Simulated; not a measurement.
# Li16Cl15, r2SCAN: a self-consistent calculation at fixed positions

Program: an electronic-structure code (development build), plane waves with its own PAW datasets. The cell is a crystal's, with a point defect. It was generated, and needn't be a real material.

## Input

Lengths are in Å, energies in eV and positions fractional. Keys for the starting density, mixing and convergence are left out.

```yaml
crystal:
  lattice:
    - [-5.16629681, 5.16629681, 5.16629681]
    - [5.16629681, -5.16629681, 5.16629681]
    - [5.16629681, 5.16629681, -5.16629681]
  atoms:
    - { symbol: Li, position: [0.0, 0.0, 0.0] }
    - { symbol: Li, position: [0.0, 0.25, 0.75] }
    - { symbol: Li, position: [0.0, 0.5, 0.5] }
    - { symbol: Li, position: [0.0, 0.75, 0.25] }
    - { symbol: Li, position: [0.25, 0.0, 0.75] }
    - { symbol: Li, position: [0.25, 0.25, 0.5] }
    - { symbol: Li, position: [0.25, 0.5, 0.25] }
    - { symbol: Li, position: [0.25, 0.75, 0.0] }
    - { symbol: Li, position: [0.5, 0.0, 0.5] }
    - { symbol: Li, position: [0.5, 0.25, 0.25] }
    - { symbol: Li, position: [0.5, 0.5, 0.0] }
    - { symbol: Li, position: [0.5, 0.75, 0.75] }
    - { symbol: Li, position: [0.75, 0.0, 0.25] }
    - { symbol: Li, position: [0.75, 0.25, 0.0] }
    - { symbol: Li, position: [0.75, 0.5, 0.75] }
    - { symbol: Li, position: [0.75, 0.75, 0.5] }
    - { symbol: Cl, position: [0.5, 0.5, 0.5] }
    - { symbol: Cl, position: [0.5, 0.75, 0.25] }
    - { symbol: Cl, position: [0.5, 0.0, 0.0] }
    - { symbol: Cl, position: [0.5, 0.25, 0.75] }
    - { symbol: Cl, position: [0.75, 0.5, 0.25] }
    - { symbol: Cl, position: [0.75, 0.75, 0.0] }
    - { symbol: Cl, position: [0.75, 0.0, 0.75] }
    - { symbol: Cl, position: [0.75, 0.25, 0.5] }
    - { symbol: Cl, position: [0.0, 0.5, 0.0] }
    - { symbol: Cl, position: [0.0, 0.75, 0.75] }
    - { symbol: Cl, position: [0.0, 0.0, 0.5] }
    - { symbol: Cl, position: [0.0, 0.25, 0.25] }
    - { symbol: Cl, position: [0.25, 0.5, 0.75] }
    - { symbol: Cl, position: [0.25, 0.75, 0.5] }
    - { symbol: Cl, position: [0.25, 0.0, 0.25] }
kpoints:
  mp_grid: { grid: [3, 3, 3], shift: [0.0, 0.0, 0.0] }
magnetization:
  spin_polarized: true
  initial_magnetization: 1.0
scf:
  occupations: { method: fermi_dirac, width: 0.0237 }
hamiltonian:
  pseudopotentials: { kind: paw }
  xc: r2scan
basis:
  ecutwfc: 500
```

## Result

- Free energy: -19596.0601 eV per cell, -632.1310 eV per atom (its zero depends on the PAW datasets)
- Energy extrapolated to zero smearing: -19596.0601 eV per cell
- Valence electrons: 153
- k-points at the start of the run: 4
- Spin: collinear
- Total spin moment of the cell: about -1.0 μB

Electrons near each atom are the smooth valence density's integral over a sphere (radii in Å: Li 1.40, Cl 1.28). The spheres may overlap, only waves up to 11 Å⁻¹ are summed, and the values aren't ionic charges. The spin moments are the program's own, from other spheres that don't overlap.

| Atom | Electrons | Spin moment, μB |
|---|---|---|
| Li 1 | 2.54 | -0.02 |
| Li 2 | 2.54 | -0.02 |
| Li 3 | 2.60 | 0.00 |
| Li 4 | 2.60 | 0.00 |
| Li 5 | 2.54 | -0.02 |
| Li 6 | 2.59 | 0.00 |
| Li 7 | 2.54 | -0.02 |
| Li 8 | 2.59 | 0.00 |
| Li 9 | 2.60 | 0.00 |
| Li 10 | 2.54 | -0.02 |
| Li 11 | 2.54 | -0.02 |
| Li 12 | 2.60 | 0.00 |
| Li 13 | 2.60 | 0.00 |
| Li 14 | 2.59 | 0.00 |
| Li 15 | 2.60 | 0.00 |
| Li 16 | 2.59 | 0.00 |
| Cl 17 | 6.28 | -0.01 |
| Cl 18 | 6.28 | -0.01 |
| Cl 19 | 6.28 | -0.01 |
| Cl 20 | 6.28 | -0.01 |
| Cl 21 | 6.28 | -0.01 |
| Cl 22 | 6.28 | 0.00 |
| Cl 23 | 6.28 | -0.01 |
| Cl 24 | 6.28 | 0.00 |
| Cl 25 | 6.28 | -0.01 |
| Cl 26 | 6.28 | -0.01 |
| Cl 27 | 6.28 | -0.01 |
| Cl 28 | 6.28 | -0.01 |
| Cl 29 | 6.28 | -0.01 |
| Cl 30 | 6.28 | 0.00 |
| Cl 31 | 6.28 | -0.01 |

Long-wave Fourier components of the smooth valence density, as its integral over the cell times exp(-iG·r), in electrons:

| h k l | d, Å | Re | Im |
|---|---|---|---|
| 0 0 1 | 7.306 | -6.21 | 0.00 |
| 0 1 0 | 7.306 | 0.00 | 6.21 |
| 0 1 -1 | 7.306 | 0.00 | 6.21 |
| 1 0 0 | 7.306 | 0.00 | 6.21 |
| 1 0 -1 | 7.306 | 0.00 | 6.21 |
| 1 -1 0 | 7.306 | -6.21 | 0.00 |
| 1 1 -1 | 5.166 | 5.52 | 0.00 |
| 1 -1 1 | 5.166 | -5.52 | 0.00 |
| 1 -1 -1 | 5.166 | -5.52 | 0.00 |
| 0 1 1 | 4.218 | 0.00 | 4.91 |
| 0 1 -2 | 4.218 | 0.00 | 4.91 |
| 0 2 -1 | 4.218 | 4.91 | 0.00 |
| 1 0 1 | 4.218 | 0.00 | 4.91 |
| 1 0 -2 | 4.218 | 0.00 | 4.91 |

This state isn't known to be the ground state.
